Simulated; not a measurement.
# CNH5, PBEsol: a self-consistent calculation at fixed positions

Program: an electronic-structure code (development build), plane waves with its own PAW datasets. The system is an isolated atom, molecule or cluster in a periodic box.

## Input

Lengths are in Å, energies in eV and positions fractional. Keys for the starting density, mixing and convergence are left out.

```yaml
crystal:
  lattice:
    - [14.128167, 0.0, 0.0]
    - [0.0, 14.242234, 0.0]
    - [0.0, 0.0, 13.697652]
  atoms:
    - { symbol: C, position: [0.525798431, 0.481762054, 0.484779332] }
    - { symbol: "N", position: [0.480869721, 0.517888071, 0.573954143] }
    - { symbol: H, position: [0.47749434, 0.487593328, 0.426045857] }
    - { symbol: H, position: [0.586936667, 0.521398267, 0.469750571] }
    - { symbol: H, position: [0.545487103, 0.409755081, 0.495555873] }
    - { symbol: H, position: [0.479003319, 0.590244919, 0.567384104] }
    - { symbol: H, position: [0.413063333, 0.495519058, 0.57115139] }
kpoints:
  mp_grid: { grid: [1, 1, 1], shift: [0.0, 0.0, 0.0] }
magnetization:
  spin_polarized: false
scf:
  occupations: { method: fixed }
  lower_state_search: "off"
hamiltonian:
  pseudopotentials: { kind: paw }
  xc: pbesol
basis:
  ecutwfc: 420
```

## Result

- Free energy: -704.4075 eV per cell, -100.6296 eV per atom (its zero depends on the PAW datasets)
- Valence electrons: 14
- k-points at the start of the run: 1
- Spin: not polarised

Electrons near each atom are the smooth valence density's integral over a sphere (radii in Å: C 1.06, N 1.02, H 0.66). The spheres may overlap, only waves up to 11 Å⁻¹ are summed, and the values aren't ionic charges.

| Atom | Electrons |
|---|---|
| C 1 | 4.79 |
| N 2 | 5.44 |
| H 3 | 0.92 |
| H 4 | 0.92 |
| H 5 | 0.90 |
| H 6 | 0.94 |
| H 7 | 0.98 |

Long-wave Fourier components of the smooth valence density, as its integral over the cell times exp(-iG·r), in electrons:

| h k l | d, Å | Re | Im |
|---|---|---|---|
| 0 1 0 | 14.242 | -13.4 | 0.09 |
| 1 0 0 | 14.128 | -13.3 | 0.11 |
| 0 0 1 | 13.698 | -12.8 | 2.09 |
| 1 1 0 | 10.030 | 13.0 | -0.18 |
| 1 -1 0 | 10.030 | 12.4 | 0.02 |
| 0 1 1 | 9.873 | 11.7 | -2.00 |
| 0 1 -1 | 9.873 | 12.7 | 1.99 |
| 1 0 1 | 9.834 | 12.7 | -2.23 |
| 1 0 -1 | 9.834 | 11.6 | 1.80 |
| 1 1 1 | 8.093 | -11.9 | 2.17 |
| 1 1 -1 | 8.093 | -11.8 | -1.78 |
| 1 -1 1 | 8.093 | -12.4 | 2.04 |
| 1 -1 -1 | 8.093 | -10.3 | -1.70 |
| 0 2 0 | 7.121 | 11.7 | -0.21 |

This state isn't known to be the ground state.
